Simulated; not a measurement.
# Ru2Lu2, PBE: a self-consistent calculation at fixed positions

Program: an electronic-structure code (development build), plane waves with its own PAW datasets. The cell is strained, with displaced atoms. It was generated, and needn't be a real material.

## Input

Lengths are in Å, energies in eV and positions fractional. Keys for the starting density, mixing and convergence are left out.

```yaml
crystal:
  lattice:
    - [3.399884, -0.009626, -3.381874]
    - [-0.010355, 3.393847, -0.00073]
    - [3.381201, -0.011085, 3.363191]
  atoms:
    - { symbol: Ru, position: [0.017446, 0.460576, 0.547091] }
    - { symbol: Ru, position: [0.507579, 0.535693, 0.050577] }
    - { symbol: Lu, position: [0.010016, 0.990377, 0.002312] }
    - { symbol: Lu, position: [0.487549, 0.019943, 0.491653] }
kpoints:
  mp_grid: { grid: [4, 5, 4], shift: [0.5, 0.5, 0.0] }
magnetization:
  spin_polarized: true
scf:
  occupations: { method: fermi_dirac }
hamiltonian:
  pseudopotentials: { kind: paw }
  xc: pbe
basis:
  ecutwfc: 420
```

## Result

- Free energy: -41223.3076 eV per cell, -10305.8269 eV per atom (its zero depends on the PAW datasets)
- Energy extrapolated to zero smearing: -41223.2610 eV per cell
- Valence electrons: 82
- k-points at the start of the run: 40
- Spin: collinear, with every site's spin moment under 0.01 μB

Electrons near each atom are the smooth valence density's integral over a sphere (radii in Å: Ru 1.40, Lu 1.40). The spheres may overlap, only waves up to 11 Å⁻¹ are summed, and the values aren't ionic charges.

| Atom | Electrons |
|---|---|
| Ru 1 | 15.12 |
| Ru 2 | 15.12 |
| Lu 3 | 23.10 |
| Lu 4 | 23.14 |

Long-wave Fourier components of the smooth valence density, as the integral over the cell of the density times exp(-iG·r), in electrons:

| h k l | d, Å | Re | Im |
|---|---|---|---|
| 1 0 0 | 4.795 | -0.05 | -3.81 |
| 0 0 1 | 4.769 | -0.07 | -1.69 |
| 0 1 0 | 3.394 | 15.7 | -1.44 |
| 1 0 1 | 3.390 | 16.7 | 9.13 |
| 1 0 -1 | 3.373 | 15.8 | -5.30 |
| 1 -1 0 | 2.775 | 0.65 | -0.60 |
| 0 1 -1 | 2.771 | -1.07 | 7.93 |
| 1 1 0 | 2.765 | -0.23 | -2.90 |
| 0 1 1 | 2.759 | 1.32 | 6.13 |
| 1 -1 1 | 2.406 | 42.5 | -3.99 |
| 2 0 0 | 2.398 | 44.1 | -1.93 |
| 1 1 -1 | 2.393 | 43.8 | 2.25 |
| 1 -1 -1 | 2.392 | 43.3 | 3.74 |
| 1 1 1 | 2.391 | 43.1 | -5.56 |

This state isn't known to be the ground state.
